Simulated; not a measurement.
# O6CoIrEu2, r2SCAN +U: a self-consistent calculation at fixed positions

Program: an electronic-structure code (development build), plane waves with its own PAW datasets. The cell is a known structure type with other elements put in, then strained and with its atoms displaced. It was generated, and needn't be a real material.

## Input

Lengths are in Å, energies in eV and positions fractional. Keys for the starting density, mixing and convergence are left out.

```yaml
crystal:
  lattice:
    - [0.003982, 5.491814, 0.020758]
    - [5.520873, 0.003982, 0.0348]
    - [2.737557, 2.733062, -3.868294]
  atoms:
    - { symbol: O, position: [0.237195, 0.296299, 0.000222] }
    - { symbol: O, position: [0.302283, 0.764245, 0.994388] }
    - { symbol: O, position: [0.775875, 0.72725, 0.976735] }
    - { symbol: O, position: [0.723647, 0.229195, 0.984206] }
    - { symbol: Co, position: [0.015105, 0.009075, 0.994572] }
    - { symbol: Ir, position: [0.505377, 0.510744, 0.00161] }
    - { symbol: Eu, position: [0.763433, 0.251824, 0.491209] }
    - { symbol: Eu, position: [0.246298, 0.744355, 0.503113] }
    - { symbol: O, position: [0.253906, 0.253521, 0.483558] }
    - { symbol: O, position: [0.734076, 0.74625, 0.526943] }
kpoints:
  mp_grid: { grid: [4, 4, 5], shift: [0.5, 0.5, 0.5] }
magnetization:
  spin_polarized: false
scf:
  occupations: { method: fermi_dirac, width: 0.0102 }
hamiltonian:
  pseudopotentials: { kind: paw }
  xc: r2scan
  hubbard:
    projectors: all-electron-ortho-atomic
    sites:
      - { species: Co, l: d, u: 6.69, j: 0.87 }
      - { species: Eu, l: f, u: 6.59, j: 0.75 }
      - { species: Ir, l: d, u: 3.44, j: 0.98 }
total_charge: 2
basis:
  ecutwfc: 500
```

## Result

- Free energy: -38065.6254 eV per cell, -3806.5625 eV per atom (its zero depends on the PAW datasets)
- Energy extrapolated to zero smearing: -38065.6244 eV per cell
- Valence electrons: 102
- k-points at the start of the run: 40
- Spin: not polarised

Electrons near each atom are the smooth valence density's integral over a sphere (radii in Å: O 0.95, Co 1.39, Ir 1.40, Eu 1.40). The spheres may overlap, only waves up to 11 Å⁻¹ are summed, and the values aren't ionic charges.

| Atom | Electrons |
|---|---|
| O 1 | 5.73 |
| O 2 | 5.81 |
| O 3 | 5.77 |
| O 4 | 5.67 |
| Co 5 | 16.53 |
| Ir 6 | 17.56 |
| Eu 7 | 14.23 |
| Eu 8 | 14.23 |
| O 9 | 5.73 |
| O 10 | 5.75 |

Eigenvalues of the Hubbard occupation matrices (for one spin):

- Co 5 3d: 0.24 0.29 1.00 1.00 1.00
- Ir 6 5d: 0.45 0.45 0.78 0.81 0.85
- Eu 7 4f: 0.00 0.01 0.01 0.01 1.00 1.00 1.00
- Eu 8 4f: 0.00 0.01 0.01 0.01 1.00 1.00 1.00

Long-wave Fourier components of the smooth valence density, as its integral over the cell times exp(-iG·r), in electrons:

| h k l | d, Å | Re | Im |
|---|---|---|---|
| 0 1 0 | 4.532 | -0.42 | 0.19 |
| 1 0 0 | 4.505 | 0.85 | -0.81 |
| 0 1 1 | 4.478 | -1.53 | 0.78 |
| 1 0 1 | 4.473 | -2.10 | -0.24 |
| 1 1 1 | 3.896 | 12.1 | -2.36 |
| 0 0 1 | 3.896 | 12.9 | 1.70 |
| 1 -1 0 | 3.891 | 12.4 | 2.60 |
| 1 1 0 | 2.775 | 29.1 | -2.88 |
| 0 2 1 | 2.760 | 30.9 | -2.10 |
| 1 -1 1 | 2.758 | 29.4 | 0.85 |
| 1 -1 -1 | 2.748 | 29.0 | -0.96 |
| 2 0 1 | 2.746 | 30.6 | -2.14 |
| 1 1 2 | 2.735 | 28.9 | -1.24 |
| 1 2 1 | 2.362 | 10.8 | -0.73 |

This state isn't known to be the ground state.
